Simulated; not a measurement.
# Br3P3Ti3, a composed functional: a self-consistent calculation at fixed positions

Program: an electronic-structure code (development build), plane waves with its own PAW datasets. The cell is a known structure type with other elements put in, at an estimated volume. It was generated, and needn't be a real material.

## Input

Lengths are in Å, energies in eV and positions fractional. Keys for the starting density, mixing and convergence are left out.

```yaml
crystal:
  lattice:
    - [7.170494, 0.0, 0.0]
    - [-3.585247, 6.20983, 0.0]
    - [0.0, 0.0, 3.685749]
  atoms:
    - { symbol: Br, position: [0.2536, 0.0, 0.0] }
    - { symbol: Br, position: [0.7464, 0.7464, 0.0] }
    - { symbol: Br, position: [0.0, 0.2536, 0.0] }
    - { symbol: P, position: [0.3333, 0.6667, 0.0] }
    - { symbol: P, position: [0.6667, 0.3333, 0.0] }
    - { symbol: Ti, position: [0.5937, 0.0, 0.5] }
    - { symbol: Ti, position: [0.4063, 0.4063, 0.5] }
    - { symbol: Ti, position: [0.0, 0.5937, 0.5] }
    - { symbol: P, position: [0.0, 0.0, 0.5] }
kpoints:
  mp_grid: { grid: [3, 3, 5], shift: [0.0, 0.0, 0.0] }
magnetization:
  spin_polarized: false
scf:
  occupations: { method: fermi_dirac }
  lower_state_search: "off"
hamiltonian:
  pseudopotentials: { kind: paw }
  xc: { exchange: pbe, correlation: none }
basis:
  ecutwfc: 420
```

## Result

- Free energy: -17843.1756 eV per cell, -1982.5751 eV per atom (its zero depends on the PAW datasets)
- Energy extrapolated to zero smearing: -17843.0421 eV per cell
- Valence electrons: 72
- k-points at the start of the run: 12
- Spin: not polarised

Electrons near each atom are the smooth valence density's integral over a sphere (radii in Å: Br 1.40, P 1.39, Ti 1.40). The spheres may overlap, only waves up to 11 Å⁻¹ are summed, and the values aren't ionic charges.

| Atom | Electrons |
|---|---|
| Br 1 | 6.24 |
| Br 2 | 6.24 |
| Br 3 | 6.24 |
| P 4 | 4.51 |
| P 5 | 4.51 |
| Ti 6 | 10.55 |
| Ti 7 | 10.55 |
| Ti 8 | 10.55 |
| P 9 | 4.60 |

Long-wave Fourier components of the smooth valence density, as its integral over the cell times exp(-iG·r), in electrons:

| h k l | d, Å | Re | Im |
|---|---|---|---|
| 0 1 0 | 6.210 | -1.59 | 0.00 |
| 1 0 0 | 6.210 | -1.59 | 0.00 |
| 1 -1 0 | 6.210 | -1.60 | 0.00 |
| 0 0 1 | 3.686 | -10.9 | 0.00 |
| 1 1 0 | 3.585 | -6.91 | 9.16 |
| 2 -1 0 | 3.585 | -6.90 | -9.16 |
| 1 -2 0 | 3.585 | -6.90 | 9.16 |
| 1 0 1 | 3.170 | 3.91 | 0.00 |
| 1 0 -1 | 3.170 | 3.91 | 0.00 |
| 0 1 1 | 3.170 | 3.91 | 0.00 |
| 0 1 -1 | 3.170 | 3.91 | 0.00 |
| 1 -1 1 | 3.170 | 3.91 | 0.00 |
| 1 -1 -1 | 3.170 | 3.91 | 0.00 |
| 0 2 0 | 3.105 | 10.1 | 0.00 |

This state isn't known to be the ground state.
